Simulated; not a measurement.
# Ru4MgIn, HSE06: a self-consistent calculation at fixed positions

Program: an electronic-structure code (development build), plane waves with its own PAW datasets. The cell is a known structure type with other elements put in, at an estimated volume. It was generated, and needn't be a real material.

## Input

Lengths are in Å, energies in eV and positions fractional. Keys for the starting density, mixing and convergence are left out.

```yaml
crystal:
  lattice:
    - [0.0, 3.61649259, 3.61649259]
    - [3.61649259, 0.0, 3.61649259]
    - [3.61649259, 3.61649259, 0.0]
  atoms:
    - { symbol: Ru, position: [0.625, 0.625, 0.625], spin: 2.0 }
    - { symbol: Ru, position: [0.125, 0.625, 0.625], spin: -2.0 }
    - { symbol: Ru, position: [0.625, 0.625, 0.125], spin: 2.0 }
    - { symbol: Ru, position: [0.625, 0.125, 0.625], spin: -2.0 }
    - { symbol: Mg, position: [0.0, 0.0, 0.0] }
    - { symbol: In, position: [0.25, 0.25, 0.25] }
kpoints:
  mp_grid: { grid: [4, 4, 4], shift: [0, 0, 0] }
magnetization:
  spin_polarized: true
scf:
  occupations: { method: fermi_dirac }
hamiltonian:
  pseudopotentials: { kind: paw }
  xc: hse06
basis:
  ecutwfc: 420
```

## Result

- Free energy: -31045.9847 eV per cell, -5174.3308 eV per atom (its zero depends on the PAW datasets)
- Energy extrapolated to zero smearing: -31045.9297 eV per cell
- Valence electrons: 87
- k-points at the start of the run: 18
- Spin: collinear
- Total spin moment of the cell: about -2.8 μB

Electrons near each atom are the smooth valence density's integral over a sphere (radii in Å: Ru 1.40, Mg 1.40, In 1.40). The spheres may overlap, only waves up to 11 Å⁻¹ are summed, and the values aren't ionic charges. The spin moments are the program's own, from other spheres that don't overlap.

| Atom | Electrons | Spin moment, μB |
|---|---|---|
| Ru 1 | 15.44 | -0.75 |
| Ru 2 | 15.44 | -0.75 |
| Ru 3 | 15.44 | -0.75 |
| Ru 4 | 15.44 | -0.75 |
| Mg 5 | 9.03 | 0.08 |
| In 6 | 11.51 | 0.08 |

Long-wave Fourier components of the smooth valence density, as its integral over the cell times exp(-iG·r), in electrons:

| h k l | d, Å | Re | Im |
|---|---|---|---|
| 0 0 1 | 4.176 | -9.10 | 7.68 |
| 0 1 0 | 4.176 | -9.10 | 7.68 |
| 1 0 0 | 4.176 | -9.10 | 7.68 |
| 1 1 1 | 4.176 | -9.10 | -7.68 |
| 0 1 1 | 3.616 | -1.04 | 0.00 |
| 1 0 1 | 3.616 | -1.04 | 0.00 |
| 1 1 0 | 3.616 | -1.04 | 0.00 |
| 0 1 -1 | 2.557 | 12.9 | 0.00 |
| 1 0 -1 | 2.557 | 12.9 | 0.00 |
| 1 1 2 | 2.557 | 12.9 | 0.00 |
| 1 2 1 | 2.557 | 12.9 | 0.00 |
| 1 -1 0 | 2.557 | 12.9 | 0.00 |
| 2 1 1 | 2.557 | 12.9 | 0.00 |
| 0 1 2 | 2.181 | 15.4 | 14.7 |

This state isn't known to be the ground state.
